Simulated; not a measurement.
# Sm4Cr2N6, BLYP: a self-consistent calculation at fixed positions

Program: an electronic-structure code (development build), plane waves with its own PAW datasets. The cell is a known structure type with other elements put in, at an estimated volume. It was generated, and needn't be a real material.

## Input

Lengths are in Å, energies in eV and positions fractional. Keys for the starting density, mixing and convergence are left out.

```yaml
crystal:
  lattice:
    - [5.652167, 0.0, 0.0]
    - [2.539378, 5.308656, 0.0]
    - [2.463308, 0.989216, 6.022968]
  atoms:
    - { symbol: Sm, position: [0.34312, 0.05436, 0.80488] }
    - { symbol: Sm, position: [0.65688, 0.94564, 0.19512] }
    - { symbol: Sm, position: [0.08398, 0.68416, 0.67076] }
    - { symbol: Sm, position: [0.91602, 0.31584, 0.32924] }
    - { symbol: Cr, position: [0.35986, 0.55818, 0.18368] }
    - { symbol: Cr, position: [0.64014, 0.44182, 0.81632] }
    - { symbol: "N", position: [0.129, 0.8568, 0.2391] }
    - { symbol: "N", position: [0.871, 0.1432, 0.7609] }
    - { symbol: "N", position: [0.309, 0.4133, 0.9924] }
    - { symbol: "N", position: [0.691, 0.5867, 0.0076] }
    - { symbol: "N", position: [0.3997, 0.3369, 0.4122] }
    - { symbol: "N", position: [0.6003, 0.6631, 0.5878] }
kpoints:
  mp_grid: { grid: [4, 4, 3], shift: [0.5, 0.5, 0.0] }
magnetization:
  spin_polarized: false
scf:
  occupations: { method: fermi_dirac }
  lower_state_search: "off"
hamiltonian:
  pseudopotentials: { kind: paw }
  xc: blyp
basis:
  ecutwfc: 420
```

## Result

- Free energy: -42139.0517 eV per cell, -3511.5876 eV per atom (its zero depends on the PAW datasets)
- Energy extrapolated to zero smearing: -42138.1394 eV per cell
- Valence electrons: 122
- k-points at the start of the run: 24
- Spin: not polarised

Electrons near each atom are the smooth valence density's integral over a sphere (radii in Å: Sm 1.40, Cr 1.40, N 1.02). The spheres may overlap, only waves up to 11 Å⁻¹ are summed, and the values aren't ionic charges.

| Atom | Electrons |
|---|---|
| Sm 1 | 13.73 |
| Sm 2 | 13.73 |
| Sm 3 | 13.74 |
| Sm 4 | 13.74 |
| Cr 5 | 15.60 |
| Cr 6 | 15.60 |
| N 7 | 4.91 |
| N 8 | 4.91 |
| N 9 | 4.96 |
| N 10 | 4.96 |
| N 11 | 4.96 |
| N 12 | 4.96 |

Long-wave Fourier components of the smooth valence density, as its integral over the cell times exp(-iG·r), in electrons:

| h k l | d, Å | Re | Im |
|---|---|---|---|
| 0 0 1 | 6.023 | 8.28 | 0.00 |
| 0 1 0 | 5.239 | -15.6 | 0.00 |
| 1 0 0 | 4.886 | -11.6 | 0.00 |
| 1 1 1 | 4.567 | 8.02 | 0.00 |
| 1 0 1 | 4.471 | -12.6 | 0.00 |
| 1 1 0 | 4.470 | 10.2 | 0.00 |
| 0 1 1 | 4.314 | -0.73 | 0.00 |
| 0 1 -1 | 3.669 | 0.03 | 0.00 |
| 1 0 -1 | 3.355 | -15.9 | 0.00 |
| 1 1 2 | 3.147 | 12.3 | 0.00 |
| 1 -1 0 | 3.063 | -1.36 | 0.00 |
| 1 1 -1 | 3.053 | -6.49 | 0.00 |
| 0 0 2 | 3.011 | -32.4 | 0.00 |
| 1 0 2 | 2.971 | -7.79 | 0.00 |

This state isn't known to be the ground state.
